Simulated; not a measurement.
# Na3W3O9, a composed functional: a self-consistent calculation at fixed positions

Program: an electronic-structure code (development build), plane waves with its own PAW datasets. The cell is a slab in vacuum. It was generated, and needn't be a real material.

## Input

Lengths are in Å, energies in eV and positions fractional. Keys for the starting density, mixing and convergence are left out.

```yaml
crystal:
  lattice:
    - [3.886774, 0.0, 0.0]
    - [-0.025685, -4.02386, 0.0]
    - [0.0, 0.0, 18.836909]
  atoms:
    - { symbol: Na, position: [0.001885, 0.011541, 0.048967] }
    - { symbol: Na, position: [0.989061, 0.020878, 0.261172] }
    - { symbol: Na, position: [0.999837, 0.032707, 0.468062] }
    - { symbol: W, position: [0.451745, 0.518149, 0.157917] }
    - { symbol: W, position: [0.511194, 0.527437, 0.364829] }
    - { symbol: W, position: [0.48261, 0.558454, 0.571304] }
    - { symbol: O, position: [0.505601, 0.500593, 0.050897] }
    - { symbol: O, position: [0.488518, 0.515892, 0.258549] }
    - { symbol: O, position: [0.470705, 0.540853, 0.467305] }
    - { symbol: O, position: [0.516259, 0.011041, 0.156293] }
    - { symbol: O, position: [0.493028, 0.016966, 0.364957] }
    - { symbol: O, position: [0.473545, 0.032342, 0.574059] }
    - { symbol: O, position: [0.989947, 0.50497, 0.156509] }
    - { symbol: O, position: [0.967564, 0.520618, 0.359021] }
    - { symbol: O, position: [0.988724, 0.581307, 0.571738] }
kpoints:
  mp_grid: { grid: [5, 5, 1], shift: [0.5, 0.5, 0.0] }
magnetization:
  spin_polarized: false
scf:
  occupations: { method: gaussian, width: 0.214 }
  lower_state_search: "off"
hamiltonian:
  pseudopotentials: { kind: paw }
  xc: { exchange: r2scan, correlation: pbesol }
basis:
  ecutwfc: 500
```

## Result

- Free energy: -40837.0613 eV per cell, -2722.4708 eV per atom (its zero depends on the PAW datasets)
- Energy extrapolated to zero smearing: -40837.0118 eV per cell
- Valence electrons: 123
- k-points at the start of the run: 13
- Spin: not polarised

Electrons near each atom are the smooth valence density's integral over a sphere (radii in Å: Na 1.40, W 1.40, O 0.95). The spheres may overlap, only waves up to 11 Å⁻¹ are summed, and the values aren't ionic charges.

| Atom | Electrons |
|---|---|
| Na 1 | 8.12 |
| Na 2 | 8.20 |
| Na 3 | 8.19 |
| W 4 | 13.13 |
| W 5 | 13.24 |
| W 6 | 12.89 |
| O 7 | 5.60 |
| O 8 | 5.85 |
| O 9 | 5.81 |
| O 10 | 5.76 |
| O 11 | 5.78 |
| O 12 | 5.75 |
| O 13 | 5.87 |
| O 14 | 5.89 |
| O 15 | 5.80 |

Long-wave Fourier components of the smooth valence density, as its integral over the cell times exp(-iG·r), in electrons:

| h k l | d, Å | Re | Im |
|---|---|---|---|
| 0 0 1 | 18.837 | -27.0 | -52.0 |
| 0 0 2 | 9.418 | 12.8 | -18.6 |
| 0 0 3 | 6.279 | -8.61 | 0.56 |
| 0 0 4 | 4.709 | -13.9 | -17.9 |
| 0 1 0 | 4.024 | -19.9 | 6.18 |
| 0 1 1 | 3.935 | 6.82 | 2.79 |
| 0 1 -1 | 3.935 | 8.13 | -13.1 |
| 1 0 0 | 3.887 | -20.2 | -2.56 |
| 1 0 1 | 3.807 | 8.96 | 7.18 |
| 1 0 -1 | 3.807 | 8.57 | -6.44 |
| 0 0 5 | 3.767 | 13.9 | 15.8 |
| 0 1 2 | 3.700 | 4.09 | 7.49 |
| 0 1 -2 | 3.700 | -0.90 | -3.12 |
| 1 0 2 | 3.593 | -3.23 | 4.20 |

This state isn't known to be the ground state.
